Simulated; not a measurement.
# As8Sr6, r2SCAN: a self-consistent calculation at fixed positions

Program: an electronic-structure code (development build), plane waves with its own PAW datasets. The cell is a slab in vacuum. It was generated, and needn't be a real material.

## Input

Lengths are in Å, energies in eV and positions fractional. Keys for the starting density, mixing and convergence are left out.

```yaml
crystal:
  lattice:
    - [8.068577, 0.0, 0.0]
    - [1.118473, -9.463101, 0.0]
    - [0.0, 0.0, 21.91079196]
  atoms:
    - { symbol: As, position: [0.840868, 0.996242, 0.40006004] }
    - { symbol: As, position: [0.408629, 0.162937, 0.61206332] }
    - { symbol: As, position: [0.696236, 0.530817, 0.42280203] }
    - { symbol: As, position: [0.468613, 0.567266, 0.44991528] }
    - { symbol: As, position: [0.485978, 0.952521, 0.54160505] }
    - { symbol: As, position: [0.87355, 0.342932, 0.5803827] }
    - { symbol: As, position: [0.207946, 0.378965, 0.43317932] }
    - { symbol: As, position: [0.027191, 0.787258, 0.56216211] }
    - { symbol: Sr, position: [0.119861, 0.110929, 0.50859567] }
    - { symbol: Sr, position: [0.686953, 0.650884, 0.56053743] }
    - { symbol: Sr, position: [0.663414, 0.242731, 0.47404133] }
    - { symbol: Sr, position: [0.536256, 0.850583, 0.38793669] }
    - { symbol: Sr, position: [0.036024, 0.695681, 0.41060253] }
    - { symbol: Sr, position: [0.207771, 0.504901, 0.55329746] }
kpoints:
  mp_grid: { grid: [3, 2, 1], shift: [0.0, 0.0, 0.0] }
magnetization:
  spin_polarized: false
scf:
  occupations: { method: methfessel_paxton, width: 0.0772 }
  lower_state_search: "off"
hamiltonian:
  pseudopotentials: { kind: paw }
  xc: r2scan
efield:
  axis: 3
  dipole_correction: true
basis:
  ecutwfc: 500
```

## Result

- Free energy: -60249.7017 eV per cell, -4303.5501 eV per atom (its zero depends on the PAW datasets)
- Energy extrapolated to zero smearing: -60249.7017 eV per cell
- Valence electrons: 180
- k-points at the start of the run: 4
- Spin: not polarised

Electrons near each atom are the smooth valence density's integral over a sphere (radii in Å: As 1.40, Sr 1.40). The spheres may overlap, only waves up to 11 Å⁻¹ are summed, and the values aren't ionic charges.

| Atom | Electrons |
|---|---|
| As 1 | 13.94 |
| As 2 | 13.71 |
| As 3 | 14.72 |
| As 4 | 14.70 |
| As 5 | 13.85 |
| As 6 | 13.85 |
| As 7 | 13.90 |
| As 8 | 13.86 |
| Sr 9 | 7.98 |
| Sr 10 | 8.01 |
| Sr 11 | 8.01 |
| Sr 12 | 7.99 |
| Sr 13 | 7.97 |
| Sr 14 | 8.06 |

Long-wave Fourier components of the smooth valence density, as the integral over the cell of the density times exp(-iG·r), in electrons:

| h k l | d, Å | Re | Im |
|---|---|---|---|
| 0 0 1 | 21.911 | -159 | -5.66 |
| 0 0 2 | 10.955 | 105 | 8.32 |
| 0 1 0 | 9.463 | -11.0 | 1.08 |
| 0 1 1 | 8.688 | 23.4 | 4.75 |
| 0 1 -1 | 8.688 | 0.59 | -7.33 |
| 1 0 0 | 8.013 | -7.77 | 8.98 |
| 1 0 1 | 7.525 | 16.2 | -5.99 |
| 1 0 -1 | 7.525 | -2.99 | -7.49 |
| 0 0 3 | 7.304 | -37.3 | -6.67 |
| 0 1 2 | 7.161 | -28.5 | -10.8 |
| 0 1 -2 | 7.161 | 1.94 | 14.0 |
| 1 1 0 | 6.503 | -11.4 | 2.88 |
| 1 0 2 | 6.468 | -18.4 | -2.39 |
| 1 0 -2 | 6.468 | 9.97 | 4.24 |

This state isn't known to be the ground state.
